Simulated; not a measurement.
# O4H8, r2SCAN: a self-consistent calculation at fixed positions

Program: an electronic-structure code (development build), plane waves with its own PAW datasets. The cell is a slab in vacuum. It was generated, and needn't be a real material.

## Input

Lengths are in Å, energies in eV and positions fractional. Keys for the starting density, mixing and convergence are left out.

```yaml
crystal:
  lattice:
    - [6.719072, 0.0, 0.0]
    - [0.065202, 4.747076, 0.0]
    - [0.0, 0.0, 14.705822]
  atoms:
    - { symbol: O, position: [0.030545, 0.850281, 0.023168] }
    - { symbol: O, position: [0.29029, 0.361557, 0.019132] }
    - { symbol: O, position: [0.797621, 0.3078, 0.033617] }
    - { symbol: O, position: [0.546692, 0.818671, 0.031262] }
    - { symbol: H, position: [0.957639, 0.860658, 0.072534] }
    - { symbol: H, position: [0.210772, 0.175305, 0.024171] }
    - { symbol: H, position: [0.112143, 0.679564, 0.021205] }
    - { symbol: H, position: [0.380513, 0.332147, 0.074297] }
    - { symbol: H, position: [0.381853, 0.800367, 0.136997] }
    - { symbol: H, position: [0.956732, 0.299917, 0.136352] }
    - { symbol: H, position: [0.707389, 0.476016, 0.028603] }
    - { symbol: H, position: [0.624825, 0.983072, 0.030104] }
kpoints:
  mp_grid: { grid: [3, 4, 1], shift: [0.5, 0.5, 0.0] }
magnetization:
  spin_polarized: false
scf:
  occupations: { method: methfessel_paxton, width: 0.262 }
  lower_state_search: "off"
hamiltonian:
  pseudopotentials: { kind: paw }
  xc: r2scan
basis:
  ecutwfc: 500
```

## Result

- Free energy: -2392.5668 eV per cell, -199.3806 eV per atom (its zero depends on the PAW datasets)
- Energy extrapolated to zero smearing: -2392.5679 eV per cell
- Valence electrons: 32
- k-points at the start of the run: 6
- Spin: not polarised

Electrons near each atom are the smooth valence density's integral over a sphere (radii in Å: O 0.95, H 0.66). The spheres may overlap, only waves up to 11 Å⁻¹ are summed, and the values aren't ionic charges.

| Atom | Electrons |
|---|---|
| O 1 | 6.07 |
| O 2 | 5.86 |
| O 3 | 5.57 |
| O 4 | 5.61 |
| H 5 | 1.32 |
| H 6 | 0.87 |
| H 7 | 1.03 |
| H 8 | 0.93 |
| H 9 | 0.37 |
| H 10 | 0.37 |
| H 11 | 0.97 |
| H 12 | 1.10 |

Long-wave Fourier components of the smooth valence density, as its integral over the cell times exp(-iG·r), in electrons:

| h k l | d, Å | Re | Im |
|---|---|---|---|
| 0 0 1 | 14.706 | 30.3 | -6.69 |
| 0 0 2 | 7.353 | 26.0 | -11.6 |
| 1 0 0 | 6.718 | 0.82 | -0.14 |
| 1 0 1 | 6.111 | 1.16 | -0.20 |
| 1 0 -1 | 6.111 | 0.40 | -0.07 |
| 1 0 2 | 4.960 | 1.51 | -0.26 |
| 1 0 -2 | 4.960 | -0.13 | -0.10 |
| 0 0 3 | 4.902 | 20.7 | -14.1 |
| 0 1 0 | 4.747 | 0.18 | 0.03 |
| 0 1 1 | 4.518 | 0.16 | -0.08 |
| 0 1 -1 | 4.518 | 0.16 | 0.17 |
| 0 1 2 | 3.988 | 0.12 | -0.15 |
| 0 1 -2 | 3.988 | 0.10 | 0.31 |
| 1 0 3 | 3.960 | 1.88 | -0.40 |

This state isn't known to be the ground state.
